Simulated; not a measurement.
# Ca4Na4Pb2, a composed functional: a self-consistent calculation at fixed positions

Program: an electronic-structure code (development build), plane waves with its own PAW datasets. The cell is a known structure type with other elements put in, at an estimated volume. It was generated, and needn't be a real material.

## Input

Lengths are in Å, energies in eV and positions fractional. Keys for the starting density, mixing and convergence are left out.

```yaml
crystal:
  lattice:
    - [8.082371, 0.0, 0.0]
    - [0.0, 8.082371, 0.0]
    - [0.0, 0.0, 3.846517]
  atoms:
    - { symbol: Ca, position: [0.1733, 0.6733, 0.5] }
    - { symbol: Ca, position: [0.3267, 0.1733, 0.5] }
    - { symbol: Ca, position: [0.8267, 0.3267, 0.5] }
    - { symbol: Ca, position: [0.6733, 0.8267, 0.5] }
    - { symbol: Na, position: [0.62284, 0.12284, 0.0] }
    - { symbol: Na, position: [0.87716, 0.62284, 0.0] }
    - { symbol: Na, position: [0.37716, 0.87716, 0.0] }
    - { symbol: Na, position: [0.12284, 0.37716, 0.0] }
    - { symbol: Pb, position: [0.0, 0.0, 0.0] }
    - { symbol: Pb, position: [0.5, 0.5, 0.0] }
kpoints:
  mp_grid: { grid: [1, 1, 3], shift: [0, 0, 0] }
magnetization:
  spin_polarized: false
scf:
  occupations: { method: fermi_dirac }
hamiltonian:
  pseudopotentials: { kind: paw }
  xc: { preset: r2scan0, exx: 0.369 }
basis:
  ecutwfc: 500
```

## Result

The hybrid ran on the mesh above. Its free energy and density were then corrected to a 3×3×5 mesh, by adding the change that an r2SCAN run showed between the two meshes.

- Free energy: -37071.6886 eV per cell, -3707.1689 eV per atom (its zero depends on the PAW datasets)
- Valence electrons: 104
- k-points at the start of the run: 2
- Spin: not polarised

Electrons near each atom are the smooth valence density's integral over a sphere (radii in Å: Ca 1.40, Na 1.40, Pb 1.40). The spheres may overlap, only waves up to 11 Å⁻¹ are summed, and the values aren't ionic charges.

| Atom | Electrons |
|---|---|
| Ca 1 | 8.39 |
| Ca 2 | 8.39 |
| Ca 3 | 8.39 |
| Ca 4 | 8.39 |
| Na 5 | 8.53 |
| Na 6 | 8.53 |
| Na 7 | 8.53 |
| Na 8 | 8.53 |
| Pb 9 | 12.09 |
| Pb 10 | 12.09 |

Long-wave Fourier components of the smooth valence density, as its integral over the cell times exp(-iG·r), in electrons:

| h k l | d, Å | Re | Im |
|---|---|---|---|
| 1 1 0 | 5.715 | -0.31 | 0.00 |
| 1 -1 0 | 5.715 | -0.31 | 0.00 |
| 0 2 0 | 4.041 | 4.95 | 0.00 |
| 2 0 0 | 4.041 | 4.95 | 0.00 |
| 0 0 1 | 3.846 | 21.4 | 0.00 |
| 1 2 0 | 3.615 | 1.42 | 0.00 |
| 1 -2 0 | 3.615 | -1.42 | 0.00 |
| 2 1 0 | 3.615 | -1.42 | 0.00 |
| 2 -1 0 | 3.615 | 1.42 | 0.00 |
| 1 1 1 | 3.191 | 7.18 | 0.00 |
| 1 1 -1 | 3.191 | 7.18 | 0.00 |
| 1 -1 1 | 3.191 | 7.18 | 0.00 |
| 1 -1 -1 | 3.191 | 7.18 | 0.00 |
| 2 2 0 | 2.857 | 21.0 | 0.00 |

This state isn't known to be the ground state.
